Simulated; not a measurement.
# Sb2Te2Zr2, r2SCAN: a self-consistent calculation at fixed positions

Program: an electronic-structure code (development build), plane waves with its own PAW datasets. The cell is a known structure type with other elements put in, then strained and with its atoms displaced. It was generated, and needn't be a real material.

## Input

Lengths are in Å, energies in eV and positions fractional. Keys for the starting density, mixing and convergence are left out.

```yaml
crystal:
  lattice:
    - [4.241976, 0.056917, -0.029493]
    - [0.056917, 4.221951, 0.042048]
    - [-0.061854, 0.088185, 8.738106]
  atoms:
    - { symbol: Sb, position: [0.931552, 0.035858, 0.024435] }
    - { symbol: Sb, position: [0.435465, 0.537864, 0.018876] }
    - { symbol: Te, position: [0.017032, 0.441685, 0.63889] }
    - { symbol: Te, position: [0.549267, 0.007632, 0.382289] }
    - { symbol: Zr, position: [0.950947, 0.441004, 0.312298] }
    - { symbol: Zr, position: [0.484964, 0.008481, 0.767108] }
kpoints:
  mp_grid: { grid: [4, 4, 2], shift: [0.5, 0.5, 0.0] }
magnetization:
  spin_polarized: false
scf:
  occupations: { method: fermi_dirac }
  lower_state_search: "off"
hamiltonian:
  pseudopotentials: { kind: paw }
  xc: r2scan
basis:
  ecutwfc: 500
```

## Result

- Free energy: -35381.0412 eV per cell, -5896.8402 eV per atom (its zero depends on the PAW datasets)
- Energy extrapolated to zero smearing: -35380.9928 eV per cell
- Valence electrons: 86
- k-points at the start of the run: 16
- Spin: not polarised

Electrons near each atom are the smooth valence density's integral over a sphere (radii in Å: Sb 1.40, Te 1.40, Zr 1.40). The spheres may overlap, only waves up to 11 Å⁻¹ are summed, and the values aren't ionic charges.

| Atom | Electrons |
|---|---|
| Sb 1 | 13.23 |
| Sb 2 | 13.22 |
| Te 3 | 14.23 |
| Te 4 | 14.30 |
| Zr 5 | 9.98 |
| Zr 6 | 9.87 |

Long-wave Fourier components of the smooth valence density, as its integral over the cell times exp(-iG·r), in electrons:

| h k l | d, Å | Re | Im |
|---|---|---|---|
| 0 0 1 | 8.736 | 4.07 | -1.65 |
| 0 0 2 | 4.368 | 7.08 | 1.61 |
| 1 0 0 | 4.240 | 0.04 | 4.35 |
| 0 1 0 | 4.220 | 1.37 | -8.14 |
| 1 0 -1 | 3.837 | -9.26 | -4.14 |
| 0 1 1 | 3.831 | 2.44 | 1.90 |
| 1 0 1 | 3.793 | 3.30 | -0.86 |
| 0 1 -1 | 3.770 | 1.32 | 6.41 |
| 0 1 2 | 3.066 | -0.99 | 17.8 |
| 1 0 -2 | 3.065 | 3.89 | 16.2 |
| 1 1 0 | 3.033 | -10.9 | 0.19 |
| 1 0 2 | 3.021 | -5.80 | -16.3 |
| 0 1 -2 | 3.005 | 1.86 | -12.4 |
| 1 -1 0 | 2.951 | -14.6 | 16.8 |

This state isn't known to be the ground state.
